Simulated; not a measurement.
# Ba2Cl6Co2, PBEsol: a self-consistent calculation at fixed positions

Program: an electronic-structure code (development build), plane waves with its own PAW datasets. The cell is a slab in vacuum. It was generated, and needn't be a real material.

## Input

Lengths are in Å, energies in eV and positions fractional. Keys for the starting density, mixing and convergence are left out.

```yaml
crystal:
  lattice:
    - [6.9537, 0.0, 0.0]
    - [-3.459608, 5.983167, 0.0]
    - [0.0, 0.0, 21.41274719]
  atoms:
    - { symbol: Ba, position: [0.311141, 0.641363, 0.54568088] }
    - { symbol: Ba, position: [0.675016, 0.3392, 0.40499385] }
    - { symbol: Cl, position: [0.16296, 0.823787, 0.39728317] }
    - { symbol: Cl, position: [0.350208, 0.188457, 0.53284489] }
    - { symbol: Cl, position: [0.176777, 0.333061, 0.39695981] }
    - { symbol: Cl, position: [0.810579, 0.139506, 0.52830009] }
    - { symbol: Cl, position: [0.662015, 0.824987, 0.41074126] }
    - { symbol: Cl, position: [0.823229, 0.648092, 0.53268167] }
    - { symbol: Co, position: [0.954594, 0.98018, 0.60304019], spin: 3.0 }
    - { symbol: Co, position: [0.035971, 0.037243, 0.4545755], spin: 3.0 }
kpoints:
  mp_grid: { grid: [3, 3, 1], shift: [0.5, 0.0, 0.0] }
magnetization:
  spin_polarized: true
scf:
  occupations: { method: fermi_dirac }
hamiltonian:
  pseudopotentials: { kind: paw }
  xc: pbesol
efield:
  axis: 3
  dipole_correction: true
basis:
  ecutwfc: 420
```

## Result

- Free energy: -28286.3512 eV per cell, -2828.6351 eV per atom (its zero depends on the PAW datasets)
- Energy extrapolated to zero smearing: -28286.2453 eV per cell
- Valence electrons: 96
- k-points at the start of the run: 5
- Spin: collinear
- Total spin moment of the cell: about 5.5 μB

Electrons near each atom are the smooth valence density's integral over a sphere (radii in Å: Ba 1.40, Cl 1.28, Co 1.39). The spheres may overlap, only waves up to 11 Å⁻¹ are summed, and the values aren't ionic charges. The spin moments are the program's own, from other spheres that don't overlap.

| Atom | Electrons | Spin moment, μB |
|---|---|---|
| Ba 1 | 7.23 | 0.00 |
| Ba 2 | 7.25 | 0.01 |
| Cl 3 | 6.19 | 0.05 |
| Cl 4 | 6.18 | 0.07 |
| Cl 5 | 6.26 | 0.06 |
| Cl 6 | 6.22 | 0.07 |
| Cl 7 | 6.19 | 0.05 |
| Cl 8 | 6.19 | 0.06 |
| Co 9 | 15.97 | 2.09 |
| Co 10 | 16.39 | 2.15 |

Long-wave Fourier components of the smooth valence density, as its integral over the cell times exp(-iG·r), in electrons:

| h k l | d, Å | Re | Im |
|---|---|---|---|
| 0 0 1 | 21.413 | -84.3 | -5.27 |
| 0 0 2 | 10.706 | 54.2 | 7.80 |
| 0 0 3 | 7.138 | -18.5 | -6.57 |
| 1 0 0 | 6.020 | 28.2 | 1.34 |
| 1 -1 0 | 6.005 | 30.2 | 2.59 |
| 0 1 0 | 5.983 | 27.3 | -1.94 |
| 1 0 1 | 5.795 | -27.6 | 3.12 |
| 1 0 -1 | 5.795 | -21.2 | -5.21 |
| 1 -1 1 | 5.782 | -28.9 | 2.68 |
| 1 -1 -1 | 5.782 | -24.0 | -7.04 |
| 0 1 1 | 5.762 | -26.7 | 7.16 |
| 0 1 -1 | 5.762 | -21.0 | -2.83 |
| 0 0 4 | 5.353 | -9.97 | 2.84 |
| 1 0 2 | 5.247 | 19.3 | -5.05 |

This state isn't known to be the ground state.
